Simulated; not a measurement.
# Se, PBE: a self-consistent calculation at fixed positions

Program: an electronic-structure code (development build), plane waves with its own PAW datasets. The system is an isolated atom, molecule or cluster in a periodic box.

## Input

Lengths are in Å, energies in eV and positions fractional. Keys for the starting density, mixing and convergence are left out.

```yaml
crystal:
  lattice:
    - [9.315241, 0.0, 0.0]
    - [0.0, 8.741994, 0.0]
    - [0.0, 0.0, 9.968952]
  atoms:
    - { symbol: Se, position: [0.918228, 0.080638, 0.251316] }
kpoints:
  mp_grid: { grid: [1, 1, 1], shift: [0.0, 0.0, 0.0] }
magnetization:
  spin_polarized: false
scf:
  occupations: { method: fermi_dirac }
  lower_state_search: "off"
hamiltonian:
  pseudopotentials: { kind: paw }
  xc: pbe
basis:
  ecutwfc: 420
```

## Result

- Free energy: -5465.9649 eV per cell, -5465.9649 eV per atom (its zero depends on the PAW datasets)
- Energy extrapolated to zero smearing: -5465.7739 eV per cell
- Valence electrons: 16
- k-points at the start of the run: 1
- Spin: not polarised

Electrons near each atom are the smooth valence density's integral over a sphere (radii in Å: Se 1.40). The spheres may overlap, only waves up to 11 Å⁻¹ are summed, and the values aren't ionic charges.

| Atom | Electrons |
|---|---|
| Se 1 | 14.45 |

Long-wave Fourier components of the smooth valence density, as its integral over the cell times exp(-iG·r), in electrons:

| h k l | d, Å | Re | Im |
|---|---|---|---|
| 0 0 1 | 9.969 | -0.13 | -15.3 |
| 1 0 0 | 9.315 | 13.2 | 7.48 |
| 0 1 0 | 8.742 | 13.2 | -7.33 |
| 1 0 1 | 6.806 | 7.06 | -12.8 |
| 1 0 -1 | 6.806 | -7.27 | 12.6 |
| 0 1 1 | 6.573 | -7.14 | -12.6 |
| 0 1 -1 | 6.573 | 6.93 | 12.7 |
| 1 1 0 | 6.375 | 14.4 | 0.10 |
| 1 -1 0 | 6.375 | 7.54 | 12.3 |
| 1 1 1 | 5.370 | -0.02 | -13.8 |
| 1 1 -1 | 5.370 | -0.21 | 13.8 |
| 1 -1 1 | 5.370 | 11.7 | -7.34 |
| 1 -1 -1 | 5.370 | -11.9 | 7.15 |
| 0 0 2 | 4.984 | -13.6 | 0.22 |

This state isn't known to be the ground state.
